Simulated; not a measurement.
# Si2DyOs2, PBE with spin-orbit coupling: a self-consistent calculation at fixed positions

Program: an electronic-structure code (development build), plane waves with its own PAW datasets. The cell is a known structure type with other elements put in, at an estimated volume. It was generated, and needn't be a real material.

## Input

Lengths are in Å, energies in eV and positions fractional. Keys for the starting density, mixing and convergence are left out.

```yaml
crystal:
  lattice:
    - [0.0, 4.121048, 0.0]
    - [4.121048, 0.0, 0.0]
    - [2.060524, 2.060524, -4.823788]
  atoms:
    - { symbol: Si, position: [0.375, 0.375, 0.25] }
    - { symbol: Si, position: [0.625, 0.625, 0.75] }
    - { symbol: Dy, position: [0.0, 0.0, 0.0], spin: 5, spin_axis: [0.84676, 0.41579, -0.33184] }
    - { symbol: Os, position: [0.75, 0.25, 0.5], spin: 2, spin_axis: [0.84676, 0.41579, -0.33184] }
    - { symbol: Os, position: [0.25, 0.75, 0.5], spin: 2, spin_axis: [0.84676, 0.41579, -0.33184] }
kpoints:
  mp_grid: { grid: [5, 5, 4], shift: [0.5, 0.5, 0.0] }
magnetization:
  noncollinear: true
  spin_orbit: true
scf:
  occupations: { method: fermi_dirac, width: 0.0493 }
hamiltonian:
  pseudopotentials: { kind: paw_fr }
  xc: pbe
basis:
  ecutwfc: 420
```

## Result

- Free energy: -34720.0447 eV per cell, -6944.0089 eV per atom (its zero depends on the PAW datasets)
- Energy extrapolated to zero smearing: -34720.0154 eV per cell
- Valence electrons: 60
- k-points at the start of the run: 51
- Spin: spinor wavefunctions
- Total spin moment of the cell: about (2.1, 2.3, -3.6) μB

Electrons near each atom are the smooth valence density's integral over a sphere (radii in Å: Si 1.40, Dy 1.40, Os 1.40). The spheres may overlap, only waves up to 11 Å⁻¹ are summed, and the values aren't ionic charges. The spin moments are the program's own, under a smooth weight round each atom that overlaps its neighbours', so an atom can show some of a neighbour's spin and they needn't add up to the total.

| Atom | Electrons | Spin moment (x, y, z), μB |
|---|---|---|
| Si 1 | 4.20 | 0.00, 0.00, 0.00 |
| Si 2 | 4.20 | 0.00, 0.00, 0.00 |
| Dy 3 | 17.82 | 1.99, 2.17, -3.37 |
| Os 4 | 15.18 | 0.02, 0.02, -0.03 |
| Os 5 | 15.18 | 0.02, 0.02, -0.03 |

Long-wave Fourier components of the smooth valence density, as its integral over the cell times exp(-iG·r), in electrons:

| h k l | d, Å | Re | Im |
|---|---|---|---|
| 0 0 1 | 4.824 | -9.28 | 0.00 |
| 0 1 0 | 3.790 | 12.0 | 0.00 |
| 0 1 1 | 3.790 | 12.0 | 0.00 |
| 1 0 0 | 3.790 | 12.0 | 0.00 |
| 1 0 1 | 3.790 | 12.0 | 0.00 |
| 1 1 1 | 2.914 | -3.36 | 0.00 |
| 1 -1 0 | 2.914 | -3.36 | 0.00 |
| 0 1 2 | 2.535 | 11.8 | 0.00 |
| 0 1 -1 | 2.535 | 11.8 | 0.00 |
| 1 0 2 | 2.535 | 11.8 | 0.00 |
| 1 0 -1 | 2.535 | 11.8 | 0.00 |
| 1 1 0 | 2.494 | 25.3 | 0.00 |
| 1 1 2 | 2.494 | 25.3 | 0.00 |
| 1 -1 1 | 2.494 | 25.3 | 0.00 |

This state isn't known to be the ground state. An open f shell has many self-consistent states, and a run often ends in a higher one.
